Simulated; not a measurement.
# Ca2Cd4, PBE: a self-consistent calculation at fixed positions

Program: an electronic-structure code (development build), plane waves with its own PAW datasets. The cell is a known structure type with other elements put in, then strained and with its atoms displaced. It was generated, and needn't be a real material.

## Input

Lengths are in Å, energies in eV and positions fractional. Keys for the starting density, mixing and convergence are left out.

```yaml
crystal:
  lattice:
    - [-2.520756, 3.959758, 4.223191]
    - [5.03512, 0.018617, -0.021457]
    - [2.5503, 3.975507, -4.220474]
  atoms:
    - { symbol: Ca, position: [0.291809, 0.083981, 0.246224] }
    - { symbol: Ca, position: [0.688279, 0.000491, 0.797218] }
    - { symbol: Cd, position: [0.901803, 0.332905, 0.213839] }
    - { symbol: Cd, position: [0.266788, 0.29594, 0.669295] }
    - { symbol: Cd, position: [0.102771, 0.639744, 0.780992] }
    - { symbol: Cd, position: [0.70705, 0.611507, 0.370926] }
kpoints:
  mp_grid: { grid: [3, 4, 3], shift: [0.5, 0.5, 0.5] }
magnetization:
  spin_polarized: false
scf:
  occupations: { method: fermi_dirac }
  lower_state_search: "off"
hamiltonian:
  pseudopotentials: { kind: paw }
  xc: pbe
basis:
  ecutwfc: 420
```

## Result

- Free energy: -36653.0602 eV per cell, -6108.8434 eV per atom (its zero depends on the PAW datasets)
- Energy extrapolated to zero smearing: -36652.9928 eV per cell
- Valence electrons: 100
- k-points at the start of the run: 18
- Spin: not polarised

Electrons near each atom are the smooth valence density's integral over a sphere (radii in Å: Ca 1.40, Cd 1.40). The spheres may overlap, only waves up to 11 Å⁻¹ are summed, and the values aren't ionic charges.

| Atom | Electrons |
|---|---|
| Ca 1 | 8.36 |
| Ca 2 | 8.35 |
| Cd 3 | 18.77 |
| Cd 4 | 18.77 |
| Cd 5 | 18.81 |
| Cd 6 | 18.77 |

Long-wave Fourier components of the smooth valence density, as its integral over the cell times exp(-iG·r), in electrons:

| h k l | d, Å | Re | Im |
|---|---|---|---|
| 1 0 0 | 5.777 | 16.9 | -1.29 |
| 0 0 1 | 5.773 | -10.9 | 2.42 |
| 1 -1 -1 | 4.338 | -12.1 | 8.92 |
| 0 1 0 | 4.305 | -22.3 | -10.4 |
| 0 1 1 | 4.266 | 0.84 | 2.82 |
| 1 -1 0 | 4.237 | -1.99 | -3.43 |
| 1 0 -1 | 4.211 | -22.4 | -1.68 |
| 1 0 1 | 3.967 | 38.5 | -0.22 |
| 1 -1 -2 | 3.007 | 5.62 | -1.03 |
| 2 -1 -1 | 2.998 | -27.1 | -3.21 |
| 1 1 0 | 2.987 | -23.2 | -5.77 |
| 0 1 -1 | 2.976 | 14.1 | -3.09 |
| 0 1 2 | 2.937 | -21.3 | 5.51 |
| 1 1 1 | 2.927 | -38.4 | 0.14 |

This state isn't known to be the ground state.
